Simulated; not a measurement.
# Be10C5, a composed functional: a self-consistent calculation at fixed positions

Program: an electronic-structure code (development build), plane waves with its own PAW datasets. The cell is a slab in vacuum. It was generated, and needn't be a real material.

## Input

Lengths are in Å, energies in eV and positions fractional. Keys for the starting density, mixing and convergence are left out.

```yaml
crystal:
  lattice:
    - [3.017805, 0.0, 0.0]
    - [1.480813, 2.589752, 0.0]
    - [0.0, 0.0, 23.071121]
  atoms:
    - { symbol: Be, position: [0.525809, 0.456597, 0.078822] }
    - { symbol: Be, position: [0.86798, 0.828556, 0.183922] }
    - { symbol: Be, position: [0.120889, 0.165151, 0.292106] }
    - { symbol: Be, position: [0.496029, 0.533, 0.407122] }
    - { symbol: Be, position: [0.770772, 0.856694, 0.499652] }
    - { symbol: Be, position: [0.829761, 0.874659, 0.029542] }
    - { symbol: Be, position: [0.13324, 0.190517, 0.134906] }
    - { symbol: Be, position: [0.494887, 0.538872, 0.240325] }
    - { symbol: Be, position: [0.804162, 0.900478, 0.339522] }
    - { symbol: Be, position: [0.141061, 0.202669, 0.451037] }
    - { symbol: C, position: [0.199557, 0.137, 0.053163] }
    - { symbol: C, position: [0.505668, 0.487275, 0.159548] }
    - { symbol: C, position: [0.870518, 0.80915, 0.266911] }
    - { symbol: C, position: [0.130355, 0.173504, 0.369801] }
    - { symbol: C, position: [0.500016, 0.544233, 0.478016] }
kpoints:
  mp_grid: { grid: [7, 7, 1], shift: [0.0, 0.0, 0.0] }
magnetization:
  spin_polarized: false
scf:
  occupations: { method: cold, width: 0.1849 }
  lower_state_search: "off"
hamiltonian:
  pseudopotentials: { kind: paw }
  xc: { exchange: { pbe: 0.28, rpw86: 0.72 }, correlation: pbesol }
basis:
  ecutwfc: 420
```

## Result

- Free energy: -2217.4338 eV per cell, -147.8289 eV per atom (its zero depends on the PAW datasets)
- Energy extrapolated to zero smearing: -2217.4340 eV per cell
- Valence electrons: 40
- k-points at the start of the run: 25
- Spin: not polarised

Electrons near each atom are the smooth valence density's integral over a sphere (radii in Å: Be 1.31, C 1.06). The spheres may overlap, only waves up to 11 Å⁻¹ are summed, and the values aren't ionic charges.

| Atom | Electrons |
|---|---|
| Be 1 | 3.43 |
| Be 2 | 3.40 |
| Be 3 | 3.68 |
| Be 4 | 3.43 |
| Be 5 | 2.95 |
| Be 6 | 2.83 |
| Be 7 | 3.42 |
| Be 8 | 3.37 |
| Be 9 | 3.52 |
| Be 10 | 3.50 |
| C 11 | 4.20 |
| C 12 | 4.31 |
| C 13 | 4.37 |
| C 14 | 4.21 |
| C 15 | 4.32 |

Long-wave Fourier components of the smooth valence density, as its integral over the cell times exp(-iG·r), in electrons:

| h k l | d, Å | Re | Im |
|---|---|---|---|
| 0 0 1 | 23.071 | -2.34 | -23.8 |
| 0 0 2 | 11.536 | 2.20 | -0.40 |
| 0 0 3 | 7.690 | -2.24 | -7.38 |
| 0 0 4 | 5.768 | 2.30 | -0.96 |
| 0 0 5 | 4.614 | -2.68 | -4.34 |
| 0 0 6 | 3.845 | 2.31 | -0.64 |
| 0 0 7 | 3.296 | -2.01 | -3.78 |
| 0 0 8 | 2.884 | 2.24 | -2.96 |
| 1 0 0 | 2.620 | -0.45 | -1.54 |
| 1 0 1 | 2.603 | 0.35 | -1.80 |
| 1 0 -1 | 2.603 | 0.48 | 0.00 |
| 1 1 0 | 2.595 | 1.74 | -2.44 |
| 0 1 0 | 2.590 | -0.80 | -1.09 |
| 1 1 1 | 2.579 | -1.27 | -0.14 |

This state isn't known to be the ground state.
